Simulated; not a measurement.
# O6PtNa2H6, PBE: a self-consistent calculation at fixed positions

Program: an electronic-structure code (development build), plane waves with its own PAW datasets. The cell is strained, with displaced atoms. It was generated, and needn't be a real material.

## Input

Lengths are in Å, energies in eV and positions fractional. Keys for the starting density, mixing and convergence are left out.

```yaml
crystal:
  lattice:
    - [2.86931, 5.077818, 0.011565]
    - [-2.978545, 5.140885, -0.077637]
    - [0.072741, -0.031107, 4.79563]
  atoms:
    - { symbol: O, position: [0.29141, 0.731676, 0.265613] }
    - { symbol: O, position: [0.964537, 0.295721, 0.255274] }
    - { symbol: O, position: [0.726361, 0.974672, 0.248278] }
    - { symbol: O, position: [0.71178, 0.279358, 0.728451] }
    - { symbol: O, position: [0.023068, 0.712022, 0.748709] }
    - { symbol: O, position: [0.287306, 0.006802, 0.731378] }
    - { symbol: Pt, position: [0.99773, 0.015142, 0.004293] }
    - { symbol: Na, position: [0.34598, 0.329719, 0.004551] }
    - { symbol: Na, position: [0.659687, 0.666302, 0.990659] }
    - { symbol: H, position: [0.358965, 0.793371, 0.403388] }
    - { symbol: H, position: [0.869751, 0.339504, 0.402296] }
    - { symbol: H, position: [0.799175, 0.846401, 0.39684] }
    - { symbol: H, position: [0.645054, 0.209653, 0.596734] }
    - { symbol: H, position: [0.159129, 0.643178, 0.617715] }
    - { symbol: H, position: [0.187773, 0.150203, 0.613073] }
kpoints:
  mp_grid: { grid: [4, 4, 4], shift: [0.0, 0.0, 0.5] }
magnetization:
  spin_polarized: false
scf:
  occupations: { method: fermi_dirac }
  lower_state_search: "off"
hamiltonian:
  pseudopotentials: { kind: paw }
  xc: pbe
basis:
  ecutwfc: 420
```

## Result

- Free energy: -18995.5213 eV per cell, -1266.3681 eV per atom (its zero depends on the PAW datasets)
- Energy extrapolated to zero smearing: -18995.5213 eV per cell
- Valence electrons: 78
- k-points at the start of the run: 32
- Spin: not polarised

Electrons near each atom are the smooth valence density's integral over a sphere (radii in Å: O 0.95, Pt 1.40, Na 1.40, H 0.66). The spheres may overlap, only waves up to 11 Å⁻¹ are summed, and the values aren't ionic charges.

| Atom | Electrons |
|---|---|
| O 1 | 5.84 |
| O 2 | 6.00 |
| O 3 | 5.80 |
| O 4 | 5.84 |
| O 5 | 5.86 |
| O 6 | 5.82 |
| Pt 7 | 17.12 |
| Na 8 | 8.32 |
| Na 9 | 8.37 |
| H 10 | 1.17 |
| H 11 | 1.45 |
| H 12 | 1.01 |
| H 13 | 1.15 |
| H 14 | 1.20 |
| H 15 | 1.10 |

Long-wave Fourier components of the smooth valence density, as its integral over the cell times exp(-iG·r), in electrons:

| h k l | d, Å | Re | Im |
|---|---|---|---|
| 0 1 0 | 5.120 | 13.8 | -0.72 |
| 1 1 0 | 5.108 | 14.9 | -1.77 |
| 1 0 0 | 5.028 | 12.5 | 0.85 |
| 0 0 1 | 4.794 | 24.3 | -0.13 |
| 0 1 -1 | 3.558 | 3.28 | -0.32 |
| 1 1 -1 | 3.518 | 5.78 | 0.20 |
| 1 0 1 | 3.504 | 6.22 | 0.04 |
| 1 1 1 | 3.474 | 2.56 | -0.41 |
| 0 1 1 | 3.444 | 5.47 | -1.37 |
| 1 0 -1 | 3.436 | 1.80 | 1.32 |
| 1 2 0 | 2.970 | 10.2 | -1.98 |
| 1 -1 0 | 2.922 | 9.65 | 0.52 |
| 2 1 0 | 2.916 | 12.4 | -0.73 |
| 0 2 0 | 2.560 | -5.60 | -0.16 |

This state isn't known to be the ground state.
